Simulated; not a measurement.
# SnZr2Cl6, PBE: a self-consistent calculation at fixed positions

Program: an electronic-structure code (development build), plane waves with its own PAW datasets. The cell is a known structure type with other elements put in, at an estimated volume. It was generated, and needn't be a real material.

## Input

Lengths are in Å, energies in eV and positions fractional. Keys for the starting density, mixing and convergence are left out.

```yaml
crystal:
  lattice:
    - [0.0, 4.743525, 4.743525]
    - [4.743525, 0.0, 4.743525]
    - [4.743525, 4.743525, 0.0]
  atoms:
    - { symbol: Sn, position: [0.0, 0.0, 0.0] }
    - { symbol: Zr, position: [0.25, 0.25, 0.25] }
    - { symbol: Zr, position: [0.75, 0.75, 0.75] }
    - { symbol: Cl, position: [0.755, 0.245, 0.245] }
    - { symbol: Cl, position: [0.245, 0.755, 0.245] }
    - { symbol: Cl, position: [0.245, 0.755, 0.755] }
    - { symbol: Cl, position: [0.755, 0.245, 0.755] }
    - { symbol: Cl, position: [0.245, 0.245, 0.755] }
    - { symbol: Cl, position: [0.755, 0.755, 0.245] }
kpoints:
  mp_grid: { grid: [4, 4, 4], shift: [0.0, 0.0, 0.0] }
magnetization:
  spin_polarized: false
scf:
  occupations: { method: gaussian, width: 0.02 }
  lower_state_search: "off"
hamiltonian:
  pseudopotentials: { kind: paw }
  xc: pbe
basis:
  ecutwfc: 420
```

## Result

- Free energy: -20867.9594 eV per cell, -2318.6622 eV per atom (its zero depends on the PAW datasets)
- Energy extrapolated to zero smearing: -20867.9581 eV per cell
- Valence electrons: 80
- k-points at the start of the run: 8
- Spin: not polarised

Electrons near each atom are the smooth valence density's integral over a sphere (radii in Å: Sn 1.40, Zr 1.40, Cl 1.28). The spheres may overlap, only waves up to 11 Å⁻¹ are summed, and the values aren't ionic charges.

| Atom | Electrons |
|---|---|
| Sn 1 | 12.83 |
| Zr 2 | 9.75 |
| Zr 3 | 9.75 |
| Cl 4 | 6.28 |
| Cl 5 | 6.28 |
| Cl 6 | 6.28 |
| Cl 7 | 6.28 |
| Cl 8 | 6.28 |
| Cl 9 | 6.28 |

Long-wave Fourier components of the smooth valence density, as its integral over the cell times exp(-iG·r), in electrons:

| h k l | d, Å | Re | Im |
|---|---|---|---|
| 0 0 1 | 5.477 | 12.5 | 0.00 |
| 0 1 0 | 5.477 | 12.5 | 0.00 |
| 1 0 0 | 5.477 | 12.5 | 0.00 |
| 1 1 1 | 5.477 | 12.5 | 0.00 |
| 0 1 1 | 4.744 | 4.25 | 0.00 |
| 1 0 1 | 4.744 | 4.25 | 0.00 |
| 1 1 0 | 4.744 | 4.25 | 0.00 |
| 1 2 1 | 3.354 | 14.0 | 0.00 |
| 2 1 1 | 3.354 | 14.0 | 0.00 |
| 0 1 -1 | 3.354 | 14.0 | 0.00 |
| 1 0 -1 | 3.354 | 14.0 | 0.00 |
| 1 1 2 | 3.354 | 14.0 | 0.00 |
| 1 -1 0 | 3.354 | 14.0 | 0.00 |
| 0 1 2 | 2.861 | 7.52 | 0.00 |

This state isn't known to be the ground state.
